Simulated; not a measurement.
# EuCo2Al9, PBE: a self-consistent calculation at fixed positions

Program: an electronic-structure code (development build), plane waves with its own PAW datasets. The cell matches entry 8101513 of the Crystallography Open Database, at 1.024 times its volume per atom.

## Input

Lengths are in Å, energies in eV and positions fractional. Keys for the starting density, mixing and convergence are left out.

```yaml
crystal:
  lattice:
    - [7.927564, 0.0, 0.0]
    - [-3.963782, 6.865472, 0.0]
    - [0.0, 0.0, 3.929008]
  atoms:
    - { symbol: Eu, position: [0.0, 0.0, 0.0] }
    - { symbol: Co, position: [0.3333, 0.6667, 0.0] }
    - { symbol: Co, position: [0.6666, 0.3333, 0.0] }
    - { symbol: Al, position: [0.5, 0.0, 0.0] }
    - { symbol: Al, position: [0.5, 0.5, 0.0] }
    - { symbol: Al, position: [0.0, 0.5, 0.0] }
    - { symbol: Al, position: [0.21273, 0.42546, 0.5] }
    - { symbol: Al, position: [0.78727, 0.21273, 0.5] }
    - { symbol: Al, position: [0.57454, 0.78727, 0.5] }
    - { symbol: Al, position: [0.78727, 0.57454, 0.5] }
    - { symbol: Al, position: [0.21273, 0.78727, 0.5] }
    - { symbol: Al, position: [0.42546, 0.21273, 0.5] }
kpoints:
  mp_grid: { grid: [3, 3, 5], shift: [0.0, 0.0, 0.5] }
magnetization:
  spin_polarized: false
scf:
  occupations: { method: fermi_dirac }
  lower_state_search: "off"
hamiltonian:
  pseudopotentials: { kind: paw }
  xc: pbe
basis:
  ecutwfc: 420
```

## Result

- Free energy: -23854.4396 eV per cell, -1987.8700 eV per atom (its zero depends on the PAW datasets)
- Energy extrapolated to zero smearing: -23853.9692 eV per cell
- Valence electrons: 78
- k-points at the start of the run: 12
- Spin: not polarised

Electrons near each atom are the smooth valence density's integral over a sphere (radii in Å: Eu 1.40, Co 1.39, Al 1.40). The spheres may overlap, only waves up to 11 Å⁻¹ are summed, and the values aren't ionic charges.

| Atom | Electrons |
|---|---|
| Eu 1 | 14.66 |
| Co 2 | 17.21 |
| Co 3 | 17.21 |
| Al 4 | 2.37 |
| Al 5 | 2.37 |
| Al 6 | 2.37 |
| Al 7 | 2.15 |
| Al 8 | 2.15 |
| Al 9 | 2.15 |
| Al 10 | 2.15 |
| Al 11 | 2.15 |
| Al 12 | 2.15 |

Long-wave Fourier components of the smooth valence density, as its integral over the cell times exp(-iG·r), in electrons:

| h k l | d, Å | Re | Im |
|---|---|---|---|
| 0 1 0 | 6.865 | -5.33 | 0.00 |
| 1 0 0 | 6.865 | -5.33 | -0.01 |
| 1 -1 0 | 6.865 | -5.33 | -0.01 |
| 1 1 0 | 3.964 | 38.6 | 0.01 |
| 1 -2 0 | 3.964 | 38.6 | 0.01 |
| 2 -1 0 | 3.964 | 38.6 | 0.02 |
| 0 0 1 | 3.929 | 36.6 | 0.00 |
| 0 2 0 | 3.433 | -2.30 | 0.00 |
| 2 0 0 | 3.433 | -2.28 | -0.01 |
| 2 -2 0 | 3.433 | -2.28 | -0.01 |
| 0 1 1 | 3.410 | -3.04 | 0.00 |
| 0 1 -1 | 3.410 | -3.04 | 0.00 |
| 1 0 1 | 3.410 | -3.04 | 0.00 |
| 1 0 -1 | 3.410 | -3.04 | 0.00 |

This state isn't known to be the ground state.
